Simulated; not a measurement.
# CdBr4, PBE: a self-consistent calculation at fixed positions

Program: an electronic-structure code (development build), plane waves with its own PAW datasets. The system is an isolated atom, molecule or cluster in a periodic box.

## Input

Lengths are in Å, energies in eV and positions fractional. Keys for the starting density, mixing and convergence are left out.

```yaml
crystal:
  lattice:
    - [14.093935, 0.0, 0.0]
    - [0.0, 14.093935, 0.0]
    - [0.0, 0.0, 14.093935]
  atoms:
    - { symbol: Cd, position: [0.5, 0.5, 0.5] }
    - { symbol: Br, position: [0.603979097, 0.603979097, 0.603979097] }
    - { symbol: Br, position: [0.603979097, 0.396020903, 0.396020903] }
    - { symbol: Br, position: [0.396020903, 0.603979097, 0.396020903] }
    - { symbol: Br, position: [0.396020903, 0.396020903, 0.603979097] }
  symmetry: { detect: false, time_reversal: true }
kpoints:
  mp_grid: { grid: [1, 1, 1], shift: [0.0, 0.0, 0.0] }
magnetization:
  spin_polarized: false
scf:
  occupations: { method: gaussian, width: 0.0279 }
  lower_state_search: "off"
hamiltonian:
  pseudopotentials: { kind: paw }
  xc: pbe
basis:
  ecutwfc: 420
```

## Result

- Free energy: -19386.9409 eV per cell, -3877.3882 eV per atom (its zero depends on the PAW datasets)
- Energy extrapolated to zero smearing: -19386.9150 eV per cell
- Valence electrons: 48
- k-points at the start of the run: 1
- Spin: not polarised

Electrons near each atom are the smooth valence density's integral over a sphere (radii in Å: Cd 1.40, Br 1.40). The spheres may overlap, only waves up to 11 Å⁻¹ are summed, and the values aren't ionic charges.

| Atom | Electrons |
|---|---|
| Cd 1 | 18.78 |
| Br 2 | 5.92 |
| Br 3 | 5.92 |
| Br 4 | 5.92 |
| Br 5 | 5.92 |

Long-wave Fourier components of the smooth valence density, as its integral over the cell times exp(-iG·r), in electrons:

| h k l | d, Å | Re | Im |
|---|---|---|---|
| 0 0 1 | 14.094 | -40.8 | 0.00 |
| 0 1 0 | 14.094 | -40.8 | 0.00 |
| 1 0 0 | 14.094 | -40.8 | 0.00 |
| 0 1 1 | 9.966 | 35.3 | 0.00 |
| 0 1 -1 | 9.966 | 35.3 | 0.00 |
| 1 0 1 | 9.966 | 35.3 | 0.00 |
| 1 0 -1 | 9.966 | 35.3 | 0.00 |
| 1 1 0 | 9.966 | 35.3 | 0.00 |
| 1 -1 0 | 9.966 | 35.3 | 0.00 |
| 1 1 1 | 8.137 | -31.0 | -5.53 |
| 1 1 -1 | 8.137 | -31.0 | 5.53 |
| 1 -1 1 | 8.137 | -31.0 | 5.53 |
| 1 -1 -1 | 8.137 | -31.0 | -5.53 |
| 0 0 2 | 7.047 | 24.5 | 0.00 |

This state isn't known to be the ground state.
